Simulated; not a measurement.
# BiRh2C2, PBE: a self-consistent calculation at fixed positions

Program: an electronic-structure code (development build), plane waves with its own PAW datasets. The cell is a known structure type with other elements put in, then strained and with its atoms displaced. It was generated, and needn't be a real material.

## Input

Lengths are in Å, energies in eV and positions fractional. Keys for the starting density, mixing and convergence are left out.

```yaml
crystal:
  lattice:
    - [0.002882, 3.58362, -0.001112]
    - [3.586693, 0.002882, 0.000861]
    - [1.793348, 1.79511, -6.01267]
  atoms:
    - { symbol: Bi, position: [0.974699, 0.964293, 0.013405] }
    - { symbol: Rh, position: [0.704094, 0.171281, 0.494643] }
    - { symbol: Rh, position: [0.193308, 0.688932, 0.485489] }
    - { symbol: C, position: [0.347387, 0.388713, 0.271654] }
    - { symbol: C, position: [0.700184, 0.631144, 0.706983] }
kpoints:
  mp_grid: { grid: [5, 5, 3], shift: [0.5, 0.0, 0.0] }
magnetization:
  spin_polarized: false
scf:
  occupations: { method: fermi_dirac }
  lower_state_search: "off"
hamiltonian:
  pseudopotentials: { kind: paw }
  xc: pbe
basis:
  ecutwfc: 420
```

## Result

- Free energy: -25698.4323 eV per cell, -5139.6865 eV per atom (its zero depends on the PAW datasets)
- Energy extrapolated to zero smearing: -25698.3979 eV per cell
- Valence electrons: 57
- k-points at the start of the run: 38
- Spin: not polarised

Electrons near each atom are the smooth valence density's integral over a sphere (radii in Å: Bi 1.40, Rh 1.40, C 1.06). The spheres may overlap, only waves up to 11 Å⁻¹ are summed, and the values aren't ionic charges.

| Atom | Electrons |
|---|---|
| Bi 1 | 12.55 |
| Rh 2 | 16.64 |
| Rh 3 | 16.89 |
| C 4 | 3.58 |
| C 5 | 3.63 |

Long-wave Fourier components of the smooth valence density, as its integral over the cell times exp(-iG·r), in electrons:

| h k l | d, Å | Re | Im |
|---|---|---|---|
| 0 0 1 | 6.013 | -18.9 | -2.99 |
| 0 1 0 | 3.438 | 6.06 | 2.73 |
| 0 1 1 | 3.437 | 5.44 | 0.90 |
| 1 0 1 | 3.435 | 3.35 | 0.40 |
| 1 0 0 | 3.434 | 7.19 | 2.00 |
| 0 0 2 | 3.006 | 24.7 | 0.77 |
| 0 1 -1 | 2.674 | 8.16 | 1.11 |
| 1 0 2 | 2.672 | 11.4 | 0.71 |
| 0 1 2 | 2.672 | 10.4 | 0.66 |
| 1 0 -1 | 2.671 | 10.2 | 0.84 |
| 1 1 1 | 2.537 | -2.57 | -12.1 |
| 1 -1 0 | 2.533 | -8.16 | 1.41 |
| 1 1 2 | 2.338 | 15.7 | 14.1 |
| 1 1 0 | 2.337 | 16.4 | 13.8 |

This state isn't known to be the ground state.
